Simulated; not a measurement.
# Rb2SbAgCl6, r2SCAN: a self-consistent calculation at fixed positions

Program: an electronic-structure code (development build), plane waves with its own PAW datasets. The cell is a known structure type with other elements put in, at an estimated volume. It was generated, and needn't be a real material.

## Input

Lengths are in Å, energies in eV and positions fractional. Keys for the starting density, mixing and convergence are left out.

```yaml
crystal:
  lattice:
    - [0.0, 5.33114, 5.33114]
    - [5.33114, 0.0, 5.33114]
    - [5.33114, 5.33114, 0.0]
  atoms:
    - { symbol: Rb, position: [0.25, 0.25, 0.25] }
    - { symbol: Rb, position: [0.75, 0.75, 0.75] }
    - { symbol: Sb, position: [0.0, 0.0, 0.0] }
    - { symbol: Ag, position: [0.5, 0.5, 0.5] }
    - { symbol: Cl, position: [0.75373, 0.24627, 0.24627] }
    - { symbol: Cl, position: [0.24627, 0.75373, 0.24627] }
    - { symbol: Cl, position: [0.24627, 0.75373, 0.75373] }
    - { symbol: Cl, position: [0.75373, 0.24627, 0.75373] }
    - { symbol: Cl, position: [0.24627, 0.24627, 0.75373] }
    - { symbol: Cl, position: [0.75373, 0.75373, 0.24627] }
kpoints:
  mp_grid: { grid: [3, 3, 3], shift: [0.0, 0.0, 0.0] }
magnetization:
  spin_polarized: false
scf:
  occupations: { method: fermi_dirac }
  lower_state_search: "off"
hamiltonian:
  pseudopotentials: { kind: paw }
  xc: r2scan
basis:
  ecutwfc: 500
```

## Result

- Free energy: -27174.8451 eV per cell, -2717.4845 eV per atom (its zero depends on the PAW datasets)
- Energy extrapolated to zero smearing: -27174.8451 eV per cell
- Valence electrons: 94
- k-points at the start of the run: 4
- Spin: not polarised

Electrons near each atom are the smooth valence density's integral over a sphere (radii in Å: Rb 1.40, Sb 1.40, Ag 1.40, Cl 1.28). The spheres may overlap, only waves up to 11 Å⁻¹ are summed, and the values aren't ionic charges.

| Atom | Electrons |
|---|---|
| Rb 1 | 7.42 |
| Rb 2 | 7.42 |
| Sb 3 | 12.82 |
| Ag 4 | 17.89 |
| Cl 5 | 6.22 |
| Cl 6 | 6.22 |
| Cl 7 | 6.22 |
| Cl 8 | 6.22 |
| Cl 9 | 6.22 |
| Cl 10 | 6.22 |

Long-wave Fourier components of the smooth valence density, as its integral over the cell times exp(-iG·r), in electrons:

| h k l | d, Å | Re | Im |
|---|---|---|---|
| 0 0 1 | 6.156 | -3.49 | 0.00 |
| 0 1 0 | 6.156 | -3.49 | 0.00 |
| 1 0 0 | 6.156 | -3.49 | 0.00 |
| 1 1 1 | 6.156 | -3.49 | 0.00 |
| 0 1 1 | 5.331 | 26.6 | 0.00 |
| 1 0 1 | 5.331 | 26.6 | 0.00 |
| 1 1 0 | 5.331 | 26.6 | 0.00 |
| 0 1 -1 | 3.770 | 26.0 | 0.00 |
| 1 0 -1 | 3.770 | 26.0 | 0.00 |
| 1 1 2 | 3.770 | 26.0 | 0.00 |
| 1 -1 0 | 3.770 | 26.0 | 0.00 |
| 1 2 1 | 3.770 | 26.0 | 0.00 |
| 2 1 1 | 3.770 | 26.0 | 0.00 |
| 0 1 2 | 3.215 | -4.23 | 0.00 |

This state isn't known to be the ground state.
